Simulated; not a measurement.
# In4Co4Y4, PBE: a self-consistent calculation at fixed positions

Program: an electronic-structure code (development build), plane waves with its own PAW datasets. The cell is a known structure type with other elements put in, then strained and with its atoms displaced. It was generated, and needn't be a real material.

## Input

Lengths are in Å, energies in eV and positions fractional. Keys for the starting density, mixing and convergence are left out.

```yaml
crystal:
  lattice:
    - [7.272747, -0.003716, -0.004596]
    - [-0.002352, 4.593795, -0.059248]
    - [-0.004819, -0.098123, 7.598522]
  atoms:
    - { symbol: In, position: [0.769319, 0.240487, 0.65464] }
    - { symbol: In, position: [0.715148, 0.791132, 0.132353] }
    - { symbol: In, position: [0.242079, 0.220427, 0.884462] }
    - { symbol: In, position: [0.26388, 0.748454, 0.421135] }
    - { symbol: Co, position: [0.161326, 0.298478, 0.52571] }
    - { symbol: Co, position: [0.344045, 0.724553, 0.099645] }
    - { symbol: Co, position: [0.608375, 0.228221, 0.916571] }
    - { symbol: Co, position: [0.863121, 0.747399, 0.447442] }
    - { symbol: "Y", position: [0.043578, 0.201695, 0.20377] }
    - { symbol: "Y", position: [0.498678, 0.833191, 0.677574] }
    - { symbol: "Y", position: [0.510735, 0.271818, 0.302788] }
    - { symbol: "Y", position: [0.964789, 0.775082, 0.803118] }
kpoints:
  mp_grid: { grid: [3, 4, 3], shift: [0.5, 0.0, 0.0] }
magnetization:
  spin_polarized: false
scf:
  occupations: { method: fermi_dirac }
  lower_state_search: "off"
hamiltonian:
  pseudopotentials: { kind: paw }
  xc: pbe
basis:
  ecutwfc: 420
```

## Result

- Free energy: -58289.2621 eV per cell, -4857.4385 eV per atom (its zero depends on the PAW datasets)
- Energy extrapolated to zero smearing: -58289.0769 eV per cell
- Valence electrons: 164
- k-points at the start of the run: 19
- Spin: not polarised

Electrons near each atom are the smooth valence density's integral over a sphere (radii in Å: In 1.40, Co 1.39, Y 1.40). The spheres may overlap, only waves up to 11 Å⁻¹ are summed, and the values aren't ionic charges.

| Atom | Electrons |
|---|---|
| In 1 | 11.80 |
| In 2 | 11.66 |
| In 3 | 11.66 |
| In 4 | 11.91 |
| Co 5 | 16.60 |
| Co 6 | 16.43 |
| Co 7 | 16.62 |
| Co 8 | 16.37 |
| Y 9 | 8.94 |
| Y 10 | 9.06 |
| Y 11 | 8.94 |
| Y 12 | 8.93 |

Long-wave Fourier components of the smooth valence density, as its integral over the cell times exp(-iG·r), in electrons:

| h k l | d, Å | Re | Im |
|---|---|---|---|
| 0 0 1 | 7.597 | -5.87 | -1.36 |
| 1 0 0 | 7.273 | -4.61 | -4.95 |
| 1 0 -1 | 5.257 | -15.7 | 1.09 |
| 1 0 1 | 5.250 | -33.3 | 3.15 |
| 0 1 0 | 4.593 | 6.23 | -0.23 |
| 0 1 -1 | 3.976 | -15.7 | -9.36 |
| 0 1 1 | 3.886 | 29.0 | -0.03 |
| 1 -1 0 | 3.885 | 1.48 | 5.38 |
| 1 1 0 | 3.881 | -6.41 | 9.40 |
| 0 0 2 | 3.798 | 17.5 | 1.41 |
| 2 0 0 | 3.636 | -20.6 | -1.78 |
| 1 -1 1 | 3.489 | -0.26 | -10.9 |
| 1 1 -1 | 3.488 | 20.8 | 3.93 |
| 1 -1 -1 | 3.430 | -16.5 | 5.39 |

This state isn't known to be the ground state.
